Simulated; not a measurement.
# Cu2Si2Sm2, PBE: a self-consistent calculation at fixed positions

Program: an electronic-structure code (development build), plane waves with its own PAW datasets. The cell matches entry 1542216 of the Crystallography Open Database, at 0.994 times its volume per atom.

## Input

Lengths are in Å, energies in eV and positions fractional. Keys for the starting density, mixing and convergence are left out.

```yaml
crystal:
  lattice:
    - [4.177146, 0.0, 0.0]
    - [-2.088573, 3.617518, 0.0]
    - [0.0, 0.0, 7.654607]
  atoms:
    - { symbol: Cu, position: [0.3333, 0.6667, 0.25] }
    - { symbol: Cu, position: [0.6666, 0.3333, 0.75] }
    - { symbol: Si, position: [0.3333, 0.6667, 0.75] }
    - { symbol: Si, position: [0.6666, 0.3333, 0.25] }
    - { symbol: Sm, position: [0.0, 0.0, 0.0] }
    - { symbol: Sm, position: [0.0, 0.0, 0.5] }
kpoints:
  mp_grid: { grid: [5, 5, 3], shift: [0.0, 0.0, 0.5] }
magnetization:
  spin_polarized: false
scf:
  occupations: { method: gaussian, width: 0.0295 }
  lower_state_search: "off"
hamiltonian:
  pseudopotentials: { kind: paw }
  xc: pbe
basis:
  ecutwfc: 420
```

## Result

- Free energy: -31004.7154 eV per cell, -5167.4526 eV per atom (its zero depends on the PAW datasets)
- Energy extrapolated to zero smearing: -31004.6970 eV per cell
- Valence electrons: 78
- k-points at the start of the run: 18
- Spin: not polarised

Electrons near each atom are the smooth valence density's integral over a sphere (radii in Å: Cu 1.40, Si 1.40, Sm 1.40). The spheres may overlap, only waves up to 11 Å⁻¹ are summed, and the values aren't ionic charges.

| Atom | Electrons |
|---|---|
| Cu 1 | 18.77 |
| Cu 2 | 18.77 |
| Si 3 | 3.44 |
| Si 4 | 3.44 |
| Sm 5 | 13.71 |
| Sm 6 | 13.71 |

Long-wave Fourier components of the smooth valence density, as its integral over the cell times exp(-iG·r), in electrons:

| h k l | d, Å | Re | Im |
|---|---|---|---|
| 0 0 2 | 3.827 | -14.5 | 0.00 |
| 0 1 0 | 3.618 | 2.91 | 0.00 |
| 1 0 0 | 3.618 | 2.90 | -0.01 |
| 1 -1 0 | 3.618 | 2.90 | -0.01 |
| 0 1 1 | 3.271 | 23.7 | 0.00 |
| 0 1 -1 | 3.271 | -23.7 | 0.00 |
| 1 0 1 | 3.271 | -23.7 | -0.01 |
| 1 0 -1 | 3.271 | 23.7 | 0.01 |
| 1 -1 1 | 3.271 | 23.7 | 0.01 |
| 1 -1 -1 | 3.271 | -23.7 | -0.01 |
| 0 1 2 | 2.629 | 29.3 | 0.00 |
| 0 1 -2 | 2.629 | 29.3 | 0.00 |
| 1 0 2 | 2.629 | 29.3 | 0.00 |
| 1 0 -2 | 2.629 | 29.3 | 0.00 |

A later search on this cell and these settings reached a state 3.8 meV per atom lower, so the state above isn't the ground state.
